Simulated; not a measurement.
# Bi2V2O8, a composed functional +U: a self-consistent calculation at fixed positions

Program: an electronic-structure code (development build), plane waves with its own PAW datasets. The cell matches entry 9011741 of the Crystallography Open Database, at 0.990 times its volume per atom.

## Input

Lengths are in Å, energies in eV and positions fractional. Keys for the starting density, mixing and convergence are left out.

```yaml
crystal:
  lattice:
    - [-3.6387849, 3.6387849, 3.28053674]
    - [3.6387849, -3.6387849, 3.28053674]
    - [3.6387849, 3.6387849, -3.28053674]
  atoms:
    - { symbol: Bi, position: [0.875, 0.125, 0.75] }
    - { symbol: Bi, position: [0.125, 0.875, 0.25] }
    - { symbol: V, position: [0.625, 0.375, 0.25] }
    - { symbol: V, position: [0.375, 0.625, 0.75] }
    - { symbol: O, position: [0.28, 0.208, 0.072] }
    - { symbol: O, position: [0.208, 0.636, 0.928] }
    - { symbol: O, position: [0.636, 0.208, 0.428] }
    - { symbol: O, position: [0.208, 0.28, 0.572] }
    - { symbol: O, position: [0.72, 0.792, 0.928] }
    - { symbol: O, position: [0.792, 0.72, 0.428] }
    - { symbol: O, position: [0.364, 0.792, 0.572] }
    - { symbol: O, position: [0.792, 0.364, 0.072] }
kpoints:
  mp_grid: { grid: [4, 4, 4], shift: [0.5, 0.5, 0.5] }
magnetization:
  spin_polarized: false
scf:
  occupations: { method: fermi_dirac, width: 0.0176 }
  lower_state_search: "off"
hamiltonian:
  pseudopotentials: { kind: paw }
  xc: { exchange: { slater: 0.39, pbe: 0.61 }, correlation: lyp }
  hubbard:
    projectors: all-electron-ortho-atomic
    sites: [{ species: V, l: d, u_eff: 6.6 }]
basis:
  ecutwfc: 420
```

## Result

- Free energy: -34681.9487 eV per cell, -2890.1624 eV per atom (its zero depends on the PAW datasets)
- Energy extrapolated to zero smearing: -34681.9487 eV per cell
- Valence electrons: 104
- k-points at the start of the run: 11
- Spin: not polarised

Electrons near each atom are the smooth valence density's integral over a sphere (radii in Å: Bi 1.40, V 1.40, O 0.95). The spheres may overlap, only waves up to 11 Å⁻¹ are summed, and the values aren't ionic charges.

| Atom | Electrons |
|---|---|
| Bi 1 | 12.48 |
| Bi 2 | 12.48 |
| V 3 | 14.94 |
| V 4 | 14.94 |
| O 5 | 5.72 |
| O 6 | 5.72 |
| O 7 | 5.72 |
| O 8 | 5.72 |
| O 9 | 5.72 |
| O 10 | 5.72 |
| O 11 | 5.72 |
| O 12 | 5.72 |

Eigenvalues of the Hubbard occupation matrices (for one spin):

- V 3 3d: 0.26 0.28 0.33 0.37 0.37
- V 4 3d: 0.26 0.28 0.33 0.37 0.37

Long-wave Fourier components of the smooth valence density, as its integral over the cell times exp(-iG·r), in electrons:

| h k l | d, Å | Re | Im |
|---|---|---|---|
| 0 1 0 | 4.873 | -2.51 | 0.00 |
| 0 1 -1 | 4.873 | 2.51 | 0.00 |
| 1 0 0 | 4.873 | -2.51 | 0.00 |
| 1 0 -1 | 4.873 | -2.51 | 0.00 |
| 1 -1 -1 | 3.639 | 44.2 | 0.00 |
| 1 -1 1 | 3.639 | -44.2 | 0.00 |
| 0 1 1 | 2.916 | -10.8 | 0.00 |
| 1 -2 0 | 2.916 | 10.8 | 0.00 |
| 1 -2 1 | 2.916 | 10.8 | 0.00 |
| 2 -1 0 | 2.916 | 10.8 | 0.00 |
| 2 -1 -1 | 2.916 | -10.8 | 0.00 |
| 0 1 -2 | 2.916 | 10.8 | 0.00 |
| 1 0 1 | 2.916 | 10.8 | 0.00 |
| 1 0 -2 | 2.916 | 10.8 | 0.00 |

This state isn't known to be the ground state.
